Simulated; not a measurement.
# BH3, B3LYP: a self-consistent calculation at fixed positions

Program: an electronic-structure code (development build), plane waves with its own PAW datasets. The system is an isolated atom, molecule or cluster in a periodic box.

## Input

Lengths are in Å, energies in eV and positions fractional. Keys for the starting density, mixing and convergence are left out.

```yaml
crystal:
  lattice:
    - [11.363793, 0.0, 0.0]
    - [0.0, 11.264982, 0.0]
    - [0.0, 0.0, 11.074189]
  atoms:
    - { symbol: B, position: [0.507377558, 0.486309339, 0.489931891] }
    - { symbol: H, position: [0.42500817, 0.428736161, 0.475257427] }
    - { symbol: H, position: [0.57499183, 0.45586479, 0.56387731] }
    - { symbol: H, position: [0.526056172, 0.571263839, 0.43612269] }
kpoints:
  mp_grid: { grid: [1, 1, 1], shift: [0, 0, 0] }
magnetization:
  spin_polarized: false
scf:
  occupations: { method: fixed }
hamiltonian:
  pseudopotentials: { kind: paw }
  xc: b3lyp
basis:
  ecutwfc: 420
```

## Result

- Free energy: -204.4496 eV per cell, -51.1124 eV per atom (its zero depends on the PAW datasets)
- Valence electrons: 6
- k-points at the start of the run: 1
- Spin: not polarised

Electrons near each atom are the smooth valence density's integral over a sphere (radii in Å: B 1.15, H 0.66). The spheres may overlap, only waves up to 11 Å⁻¹ are summed, and the values aren't ionic charges.

| Atom | Electrons |
|---|---|
| B 1 | 3.25 |
| H 2 | 0.84 |
| H 3 | 0.82 |
| H 4 | 0.84 |

Long-wave Fourier components of the smooth valence density, as its integral over the cell times exp(-iG·r), in electrons:

| h k l | d, Å | Re | Im |
|---|---|---|---|
| 1 0 0 | 11.364 | -5.51 | 0.29 |
| 0 1 0 | 11.265 | -5.50 | -0.51 |
| 0 0 1 | 11.074 | -5.57 | -0.33 |
| 1 1 0 | 8.000 | 4.89 | 0.13 |
| 1 -1 0 | 8.000 | 5.20 | -0.71 |
| 1 0 1 | 7.931 | 4.90 | 0.09 |
| 1 0 -1 | 7.931 | 5.32 | -0.57 |
| 0 1 1 | 7.897 | 5.33 | 0.78 |
| 0 1 -1 | 7.897 | 4.87 | 0.22 |
| 1 1 1 | 6.485 | -4.56 | -0.35 |
| 1 1 -1 | 6.485 | -4.52 | 0.01 |
| 1 -1 1 | 6.485 | -4.43 | 0.27 |
| 1 -1 -1 | 6.485 | -5.25 | 1.05 |
| 2 0 0 | 5.682 | 4.24 | -0.51 |

This state isn't known to be the ground state.
